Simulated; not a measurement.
# SbSc, a composed functional: a self-consistent calculation at fixed positions

Program: an electronic-structure code (development build), plane waves with its own PAW datasets. The cell is a known structure type with other elements put in, at an estimated volume. It was generated, and needn't be a real material.

## Input

Lengths are in Å, energies in eV and positions fractional. Keys for the starting density, mixing and convergence are left out.

```yaml
crystal:
  lattice:
    - [0.0, 2.902582, 2.902582]
    - [2.902582, 0.0, 2.902582]
    - [2.902582, 2.902582, 0.0]
  atoms:
    - { symbol: Sb, position: [0.5, 0.5, 0.5] }
    - { symbol: Sc, position: [0.0, 0.0, 0.0] }
kpoints:
  mp_grid: { grid: [5, 5, 5], shift: [0.0, 0.0, 0.0] }
magnetization:
  spin_polarized: false
scf:
  occupations: { method: fermi_dirac }
  lower_state_search: "off"
hamiltonian:
  pseudopotentials: { kind: paw }
  xc: { exchange: { slater: 0.4, rpbe: 0.6 }, correlation: lda }
basis:
  ecutwfc: 420
```

## Result

- Free energy: -8599.8576 eV per cell, -4299.9288 eV per atom (its zero depends on the PAW datasets)
- Energy extrapolated to zero smearing: -8599.8502 eV per cell
- Valence electrons: 26
- k-points at the start of the run: 10
- Spin: not polarised

Electrons near each atom are the smooth valence density's integral over a sphere (radii in Å: Sb 1.40, Sc 1.40). The spheres may overlap, only waves up to 11 Å⁻¹ are summed, and the values aren't ionic charges.

| Atom | Electrons |
|---|---|
| Sb 1 | 13.39 |
| Sc 2 | 9.54 |

Long-wave Fourier components of the smooth valence density, as its integral over the cell times exp(-iG·r), in electrons:

| h k l | d, Å | Re | Im |
|---|---|---|---|
| 0 0 1 | 3.352 | -2.89 | 0.00 |
| 0 1 0 | 3.352 | -2.89 | 0.00 |
| 1 0 0 | 3.352 | -2.89 | 0.00 |
| 1 1 1 | 3.352 | -2.89 | 0.00 |
| 0 1 1 | 2.903 | 14.8 | 0.00 |
| 1 0 1 | 2.903 | 14.8 | 0.00 |
| 1 1 0 | 2.903 | 14.8 | 0.00 |
| 1 2 1 | 2.052 | 10.2 | 0.00 |
| 2 1 1 | 2.052 | 10.2 | 0.00 |
| 0 1 -1 | 2.052 | 10.2 | 0.00 |
| 1 0 -1 | 2.052 | 10.2 | 0.00 |
| 1 1 2 | 2.052 | 10.2 | 0.00 |
| 1 -1 0 | 2.052 | 10.2 | 0.00 |
| 0 1 2 | 1.750 | -1.51 | 0.00 |

This state isn't known to be the ground state.
